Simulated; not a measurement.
# GaMn, PBE: a self-consistent calculation at fixed positions

Program: an electronic-structure code (development build), plane waves with its own PAW datasets. The cell is a known structure type with other elements put in, at an estimated volume. It was generated, and needn't be a real material.

## Input

Lengths are in Å, energies in eV and positions fractional. Keys for the starting density, mixing and convergence are left out.

```yaml
crystal:
  lattice:
    - [2.936104, 0.0, 0.0]
    - [0.0, 2.936104, 0.0]
    - [0.0, 0.0, 2.936104]
  atoms:
    - { symbol: Ga, position: [0.5, 0.5, 0.5] }
    - { symbol: Mn, position: [0.0, 0.0, 0.0] }
kpoints:
  mp_grid: { grid: [6, 6, 6], shift: [0.0, 0.0, 0.0] }
magnetization:
  spin_polarized: false
scf:
  occupations: { method: fermi_dirac }
  lower_state_search: "off"
hamiltonian:
  pseudopotentials: { kind: paw }
  xc: pbe
basis:
  ecutwfc: 420
```

## Result

- Free energy: -7681.6052 eV per cell, -3840.8026 eV per atom (its zero depends on the PAW datasets)
- Energy extrapolated to zero smearing: -7681.5322 eV per cell
- Valence electrons: 28
- k-points at the start of the run: 20
- Spin: not polarised

Electrons near each atom are the smooth valence density's integral over a sphere (radii in Å: Ga 1.40, Mn 1.40). The spheres may overlap, only waves up to 11 Å⁻¹ are summed, and the values aren't ionic charges.

| Atom | Electrons |
|---|---|
| Ga 1 | 12.55 |
| Mn 2 | 14.95 |

Long-wave Fourier components of the smooth valence density, as the integral over the cell of the density times exp(-iG·r), in electrons:

| h k l | d, Å | Re | Im |
|---|---|---|---|
| 0 0 1 | 2.936 | 1.32 | 0.00 |
| 0 1 0 | 2.936 | 1.32 | 0.00 |
| 1 0 0 | 2.936 | 1.32 | 0.00 |
| 0 1 1 | 2.076 | 14.9 | 0.00 |
| 0 1 -1 | 2.076 | 14.9 | 0.00 |
| 1 0 1 | 2.076 | 14.9 | 0.00 |
| 1 0 -1 | 2.076 | 14.9 | 0.00 |
| 1 1 0 | 2.076 | 14.9 | 0.00 |
| 1 -1 0 | 2.076 | 14.9 | 0.00 |
| 1 1 1 | 1.695 | 0.18 | 0.00 |
| 1 1 -1 | 1.695 | 0.18 | 0.00 |
| 1 -1 1 | 1.695 | 0.18 | 0.00 |
| 1 -1 -1 | 1.695 | 0.18 | 0.00 |
| 0 0 2 | 1.468 | 10.3 | 0.00 |

This state isn't known to be the ground state. Spin polarisation was switched off, and a magnetic state may lie much lower.
